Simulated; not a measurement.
# Cl4Bi2Ag2S2, r2SCAN: a self-consistent calculation at fixed positions

Program: an electronic-structure code (development build), plane waves with its own PAW datasets. The cell is disordered. It was generated, and needn't be a real material.

## Input

Lengths are in Å, energies in eV and positions fractional. Keys for the starting density, mixing and convergence are left out.

```yaml
crystal:
  lattice:
    - [5.421782, -0.274637, -1.290095]
    - [-0.8382, 6.360593, 0.249805]
    - [0.184544, -0.762141, 7.150451]
  atoms:
    - { symbol: Cl, position: [0.787904, 0.245076, 0.444108] }
    - { symbol: Cl, position: [0.591131, 0.60387, 0.783551] }
    - { symbol: Cl, position: [0.02476, 0.621024, 0.650343] }
    - { symbol: Cl, position: [0.618299, 0.862872, 0.519054] }
    - { symbol: Bi, position: [0.611152, 0.553007, 0.191705] }
    - { symbol: Bi, position: [0.914397, 0.187866, 0.851121] }
    - { symbol: Ag, position: [0.390916, 0.96779, 0.923695] }
    - { symbol: Ag, position: [0.107247, 0.932871, 0.372343] }
    - { symbol: S, position: [0.171493, 0.472958, 0.350146] }
    - { symbol: S, position: [0.039513, 0.63346, 0.020855] }
kpoints:
  mp_grid: { grid: [4, 3, 3], shift: [0.0, 0.5, 0.5] }
magnetization:
  spin_polarized: false
scf:
  occupations: { method: fermi_dirac }
  lower_state_search: "off"
hamiltonian:
  pseudopotentials: { kind: paw }
  xc: r2scan
basis:
  ecutwfc: 500
```

## Result

- Free energy: -46172.5803 eV per cell, -4617.2580 eV per atom (its zero depends on the PAW datasets)
- Energy extrapolated to zero smearing: -46172.4922 eV per cell
- Valence electrons: 108
- k-points at the start of the run: 19
- Spin: not polarised

Electrons near each atom are the smooth valence density's integral over a sphere (radii in Å: Cl 1.28, Bi 1.40, Ag 1.40, S 1.32). The spheres may overlap, only waves up to 11 Å⁻¹ are summed, and the values aren't ionic charges.

| Atom | Electrons |
|---|---|
| Cl 1 | 6.21 |
| Cl 2 | 6.18 |
| Cl 3 | 6.19 |
| Cl 4 | 6.20 |
| Bi 5 | 12.51 |
| Bi 6 | 12.56 |
| Ag 7 | 17.83 |
| Ag 8 | 17.74 |
| S 9 | 5.05 |
| S 10 | 5.07 |

Long-wave Fourier components of the smooth valence density, as its integral over the cell times exp(-iG·r), in electrons:

| h k l | d, Å | Re | Im |
|---|---|---|---|
| 0 0 1 | 7.005 | 3.45 | -1.22 |
| 0 1 0 | 6.271 | 12.0 | 12.1 |
| 1 0 0 | 5.354 | 5.71 | -0.85 |
| 0 1 -1 | 4.953 | -6.36 | -10.5 |
| 1 0 -1 | 4.783 | -10.9 | -0.01 |
| 1 -1 0 | 4.554 | -6.90 | -8.63 |
| 0 1 1 | 4.435 | 6.07 | 3.01 |
| 1 -1 -1 | 4.014 | 4.40 | 15.6 |
| 1 0 1 | 3.868 | -18.2 | -4.61 |
| 1 1 0 | 3.716 | 12.3 | -24.7 |
| 1 -1 1 | 3.648 | -21.3 | -16.1 |
| 1 1 -1 | 3.623 | -12.7 | -0.46 |
| 0 0 2 | 3.503 | 2.34 | 29.7 |
| 1 0 -2 | 3.274 | -15.5 | -16.0 |

This state isn't known to be the ground state.
